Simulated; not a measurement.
# N2B2, r2SCAN: a self-consistent calculation at fixed positions

Program: an electronic-structure code (development build), plane waves with its own PAW datasets. The cell matches entry 1010331 of the Crystallography Open Database, at 1.033 times its volume per atom.

## Input

Lengths are in Å, energies in eV and positions fractional. Keys for the starting density, mixing and convergence are left out.

```yaml
crystal:
  lattice:
    - [2.53751335, 0.0, 0.0]
    - [-1.26875667, 2.19754722, 0.0]
    - [0.0, 0.0, 6.76333239]
  atoms:
    - { symbol: "N", position: [0.0, 0.0, 0.0] }
    - { symbol: "N", position: [0.0, 0.0, 0.5] }
    - { symbol: B, position: [0.3333, 0.6667, 0.0] }
    - { symbol: B, position: [0.6667, 0.3333, 0.0] }
kpoints:
  mp_grid: { grid: [8, 8, 3], shift: [0.0, 0.0, 0.5] }
magnetization:
  spin_polarized: false
scf:
  occupations: { method: fermi_dirac, width: 0.0323 }
  lower_state_search: "off"
hamiltonian:
  pseudopotentials: { kind: paw }
  xc: r2scan
basis:
  ecutwfc: 500
```

## Result

- Free energy: -1064.2085 eV per cell, -266.0521 eV per atom (its zero depends on the PAW datasets)
- Energy extrapolated to zero smearing: -1064.1940 eV per cell
- Valence electrons: 16
- k-points at the start of the run: 42
- Spin: not polarised

Electrons near each atom are the smooth valence density's integral over a sphere (radii in Å: N 1.02, B 1.15). The spheres may overlap, only waves up to 11 Å⁻¹ are summed, and the values aren't ionic charges.

| Atom | Electrons |
|---|---|
| N 1 | 6.17 |
| N 2 | 4.05 |
| B 3 | 5.82 |
| B 4 | 5.82 |

Long-wave Fourier components of the smooth valence density, as its integral over the cell times exp(-iG·r), in electrons:

| h k l | d, Å | Re | Im |
|---|---|---|---|
| 0 0 1 | 6.763 | 4.94 | 0.00 |
| 0 0 2 | 3.382 | 10.3 | 0.00 |
| 0 0 3 | 2.254 | 2.21 | 0.00 |
| 1 -1 0 | 2.198 | 3.83 | 0.00 |
| 1 0 0 | 2.197 | 3.83 | 0.00 |
| 0 1 0 | 2.197 | 3.83 | 0.00 |
| 1 -1 1 | 2.090 | -0.48 | 0.00 |
| 1 -1 -1 | 2.090 | -0.48 | 0.00 |
| 1 0 1 | 2.090 | -0.48 | 0.00 |
| 1 0 -1 | 2.090 | -0.48 | 0.00 |
| 0 1 1 | 2.090 | -0.48 | 0.00 |
| 0 1 -1 | 2.090 | -0.48 | 0.00 |
| 1 -1 2 | 1.843 | 2.92 | 0.00 |
| 1 -1 -2 | 1.843 | 2.92 | 0.00 |

This state isn't known to be the ground state.
